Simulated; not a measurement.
# Ca4Te4, r2SCAN: a self-consistent calculation at fixed positions

Program: an electronic-structure code (development build), plane waves with its own PAW datasets. The cell is strained, with displaced atoms. It was generated, and needn't be a real material.

## Input

Lengths are in Å, energies in eV and positions fractional. Keys for the starting density, mixing and convergence are left out.

```yaml
crystal:
  lattice:
    - [-6.206452, 3.12294, 3.163228]
    - [3.083154, -3.019019, 6.182391]
    - [3.171704, 3.209121, 0.050776]
  atoms:
    - { symbol: Ca, position: [0.012157, 0.005829, 0.000145] }
    - { symbol: Ca, position: [0.994908, 0.494851, 0.509133] }
    - { symbol: Ca, position: [0.497091, 0.744245, 0.25388] }
    - { symbol: Ca, position: [0.507845, 0.249867, 0.753117] }
    - { symbol: Te, position: [0.238518, 0.386855, 0.105271] }
    - { symbol: Te, position: [0.250497, 0.860544, 0.621016] }
    - { symbol: Te, position: [0.743015, 0.13576, 0.352683] }
    - { symbol: Te, position: [0.748413, 0.618241, 0.865321] }
kpoints:
  mp_grid: { grid: [3, 3, 4], shift: [0.5, 0.0, 0.0] }
magnetization:
  spin_polarized: false
scf:
  occupations: { method: fermi_dirac, width: 0.0796 }
  lower_state_search: "off"
hamiltonian:
  pseudopotentials: { kind: paw }
  xc: r2scan
basis:
  ecutwfc: 500
```

## Result

- Free energy: -35281.0321 eV per cell, -4410.1290 eV per atom (its zero depends on the PAW datasets)
- Energy extrapolated to zero smearing: -35281.0321 eV per cell
- Valence electrons: 104
- k-points at the start of the run: 19
- Spin: not polarised

Electrons near each atom are the smooth valence density's integral over a sphere (radii in Å: Ca 1.40, Te 1.40). The spheres may overlap, only waves up to 11 Å⁻¹ are summed, and the values aren't ionic charges.

| Atom | Electrons |
|---|---|
| Ca 1 | 8.36 |
| Ca 2 | 8.45 |
| Ca 3 | 8.40 |
| Ca 4 | 8.40 |
| Te 5 | 14.31 |
| Te 6 | 14.30 |
| Te 7 | 14.30 |
| Te 8 | 14.30 |

Long-wave Fourier components of the smooth valence density, as the integral over the cell of the density times exp(-iG·r), in electrons:

| h k l | d, Å | Re | Im |
|---|---|---|---|
| 0 1 0 | 7.442 | -3.21 | -0.04 |
| 1 0 0 | 7.244 | 0.20 | -0.09 |
| 1 -1 0 | 5.662 | -4.00 | 0.50 |
| 1 1 0 | 4.821 | 2.20 | -1.18 |
| 0 0 1 | 4.335 | 1.50 | 0.71 |
| 1 0 -1 | 4.279 | -0.07 | -0.95 |
| 1 -1 -1 | 3.813 | -0.31 | 0.25 |
| 0 1 -1 | 3.801 | 1.05 | -0.18 |
| 0 2 0 | 3.721 | -0.94 | -0.70 |
| 0 1 1 | 3.693 | -18.4 | -4.28 |
| 2 0 0 | 3.622 | -18.3 | -3.68 |
| 1 1 -1 | 3.615 | -18.1 | 2.98 |
| 1 -2 0 | 3.548 | -17.3 | -2.41 |
| 2 -1 0 | 3.483 | 4.22 | 0.30 |

This state isn't known to be the ground state.
